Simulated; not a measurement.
# Mn2Lu4Se8, a composed functional: a self-consistent calculation at fixed positions

Program: an electronic-structure code (development build), plane waves with its own PAW datasets. The cell is a known structure type with other elements put in, then strained and with its atoms displaced. It was generated, and needn't be a real material.

## Input

Lengths are in Å, energies in eV and positions fractional. Keys for the starting density, mixing and convergence are left out.

```yaml
crystal:
  lattice:
    - [-0.081525, 5.582424, 5.649533]
    - [5.710428, -0.11261, 5.680618]
    - [5.746449, 5.64953, -0.148631]
  atoms:
    - { symbol: Mn, position: [0.007126, 0.025228, 0.965499] }
    - { symbol: Mn, position: [0.272022, 0.246066, 0.233786] }
    - { symbol: Lu, position: [0.669644, 0.585796, 0.632412] }
    - { symbol: Lu, position: [0.137222, 0.606014, 0.600704] }
    - { symbol: Lu, position: [0.651401, 0.621328, 0.097937] }
    - { symbol: Lu, position: [0.618399, 0.108416, 0.650298] }
    - { symbol: Se, position: [0.340572, 0.38958, 0.381649] }
    - { symbol: Se, position: [0.344866, 0.897321, 0.885697] }
    - { symbol: Se, position: [0.355847, 0.370988, 0.918423] }
    - { symbol: Se, position: [0.912256, 0.3796, 0.857063] }
    - { symbol: Se, position: [0.863027, 0.394087, 0.387785] }
    - { symbol: Se, position: [0.870535, 0.853962, 0.879751] }
    - { symbol: Se, position: [0.366553, 0.903556, 0.331497] }
    - { symbol: Se, position: [0.885493, 0.881812, 0.347601] }
kpoints:
  mp_grid: { grid: [3, 3, 3], shift: [0.0, 0.5, 0.5] }
magnetization:
  spin_polarized: false
scf:
  occupations: { method: fermi_dirac }
  lower_state_search: "off"
hamiltonian:
  pseudopotentials: { kind: paw }
  xc:
    exchange: { pbe: { weight: 1.0, kappa: 0.89, mu: 0.1459 } }
    correlation: pbe
basis:
  ecutwfc: 420
```

## Result

- Free energy: -109726.2213 eV per cell, -7837.5872 eV per atom (its zero depends on the PAW datasets)
- Energy extrapolated to zero smearing: -109725.8577 eV per cell
- Valence electrons: 258
- k-points at the start of the run: 14
- Spin: not polarised

Electrons near each atom are the smooth valence density's integral over a sphere (radii in Å: Mn 1.40, Lu 1.40, Se 1.40). The spheres may overlap, only waves up to 11 Å⁻¹ are summed, and the values aren't ionic charges.

| Atom | Electrons |
|---|---|
| Mn 1 | 14.43 |
| Mn 2 | 14.71 |
| Lu 3 | 22.85 |
| Lu 4 | 22.92 |
| Lu 5 | 22.81 |
| Lu 6 | 22.72 |
| Se 7 | 15.17 |
| Se 8 | 15.12 |
| Se 9 | 15.20 |
| Se 10 | 15.29 |
| Se 11 | 15.10 |
| Se 12 | 15.13 |
| Se 13 | 15.02 |
| Se 14 | 14.97 |

Long-wave Fourier components of the smooth valence density, as its integral over the cell times exp(-iG·r), in electrons:

| h k l | d, Å | Re | Im |
|---|---|---|---|
| 0 0 1 | 6.709 | -7.48 | 18.8 |
| 0 1 0 | 6.654 | -22.1 | 10.8 |
| 1 0 0 | 6.603 | -5.94 | 14.3 |
| 1 1 1 | 6.480 | -13.5 | -23.0 |
| 0 1 1 | 5.768 | 14.5 | -0.26 |
| 1 1 0 | 5.736 | -18.3 | -1.06 |
| 1 0 1 | 5.670 | -15.9 | 3.29 |
| 1 0 -1 | 4.110 | 24.3 | -5.96 |
| 0 1 -1 | 4.098 | 25.3 | 3.91 |
| 1 -1 0 | 4.061 | 21.9 | -12.8 |
| 1 1 2 | 4.027 | 22.6 | 7.05 |
| 1 2 1 | 4.026 | 23.1 | -6.18 |
| 2 1 1 | 3.970 | 24.4 | -9.46 |
| 1 1 -1 | 3.505 | 25.4 | -37.5 |

This state isn't known to be the ground state.
